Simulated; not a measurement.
# Sr4H8, a composed functional: a self-consistent calculation at fixed positions

Program: an electronic-structure code (development build), plane waves with its own PAW datasets. The cell is disordered. It was generated, and needn't be a real material.

## Input

Lengths are in Å, energies in eV and positions fractional. Keys for the starting density, mixing and convergence are left out.

```yaml
crystal:
  lattice:
    - [5.332664, 0.277433, 0.469032]
    - [0.749501, 5.782828, -0.527875]
    - [0.883108, -0.909507, 6.862008]
  atoms:
    - { symbol: Sr, position: [0.135289, 0.050756, 0.420002] }
    - { symbol: Sr, position: [0.177499, 0.611269, 0.717552] }
    - { symbol: Sr, position: [0.654224, 0.565026, 0.110366] }
    - { symbol: Sr, position: [0.568466, 0.041236, 0.798241] }
    - { symbol: H, position: [0.634464, 0.439671, 0.73581] }
    - { symbol: H, position: [0.638675, 0.778126, 0.457184] }
    - { symbol: H, position: [0.854375, 0.999666, 0.114195] }
    - { symbol: H, position: [0.171426, 0.593128, 0.278981] }
    - { symbol: H, position: [0.516614, 0.366538, 0.3927] }
    - { symbol: H, position: [0.664417, 0.269802, 0.515217] }
    - { symbol: H, position: [0.998838, 0.041271, 0.93505] }
    - { symbol: H, position: [0.191552, 0.975287, 0.045412] }
kpoints:
  mp_grid: { grid: [4, 3, 3], shift: [0.0, 0.5, 0.0] }
magnetization:
  spin_polarized: false
scf:
  occupations: { method: cold, width: 0.1446 }
  lower_state_search: "off"
hamiltonian:
  pseudopotentials: { kind: paw }
  xc:
    exchange: { pbe: { weight: 1.0, kappa: 0.916, mu: 0.2784 } }
    correlation: pbesol
basis:
  ecutwfc: 420
```

## Result

- Free energy: -14478.6813 eV per cell, -1206.5568 eV per atom (its zero depends on the PAW datasets)
- Energy extrapolated to zero smearing: -14478.6867 eV per cell
- Valence electrons: 48
- k-points at the start of the run: 19
- Spin: not polarised

Electrons near each atom are the smooth valence density's integral over a sphere (radii in Å: Sr 1.40, H 0.66). The spheres may overlap, only waves up to 11 Å⁻¹ are summed, and the values aren't ionic charges.

| Atom | Electrons |
|---|---|
| Sr 1 | 8.01 |
| Sr 2 | 8.04 |
| Sr 3 | 8.01 |
| Sr 4 | 8.08 |
| H 5 | 0.61 |
| H 6 | 0.62 |
| H 7 | 0.58 |
| H 8 | 0.60 |
| H 9 | 0.60 |
| H 10 | 0.59 |
| H 11 | 0.56 |
| H 12 | 0.62 |

Long-wave Fourier components of the smooth valence density, as the integral over the cell of the density times exp(-iG·r), in electrons:

| h k l | d, Å | Re | Im |
|---|---|---|---|
| 0 0 1 | 6.622 | -0.47 | 5.26 |
| 0 1 0 | 5.593 | 2.39 | 3.07 |
| 1 0 0 | 5.117 | -3.19 | -1.59 |
| 0 1 -1 | 4.906 | -3.64 | 1.08 |
| 1 0 1 | 4.645 | -2.78 | 5.90 |
| 1 1 0 | 4.275 | 3.84 | -1.14 |
| 0 1 1 | 3.835 | -4.25 | 4.20 |
| 1 0 -1 | 3.636 | -7.27 | 9.85 |
| 1 1 1 | 3.625 | -14.6 | -4.71 |
| 1 1 -1 | 3.559 | 10.8 | 3.25 |
| 1 -1 1 | 3.524 | -5.28 | -14.5 |
| 1 -1 0 | 3.418 | 0.35 | -3.15 |
| 0 0 2 | 3.311 | -4.06 | 0.89 |
| 0 1 -2 | 3.215 | -1.59 | -14.0 |

This state isn't known to be the ground state.
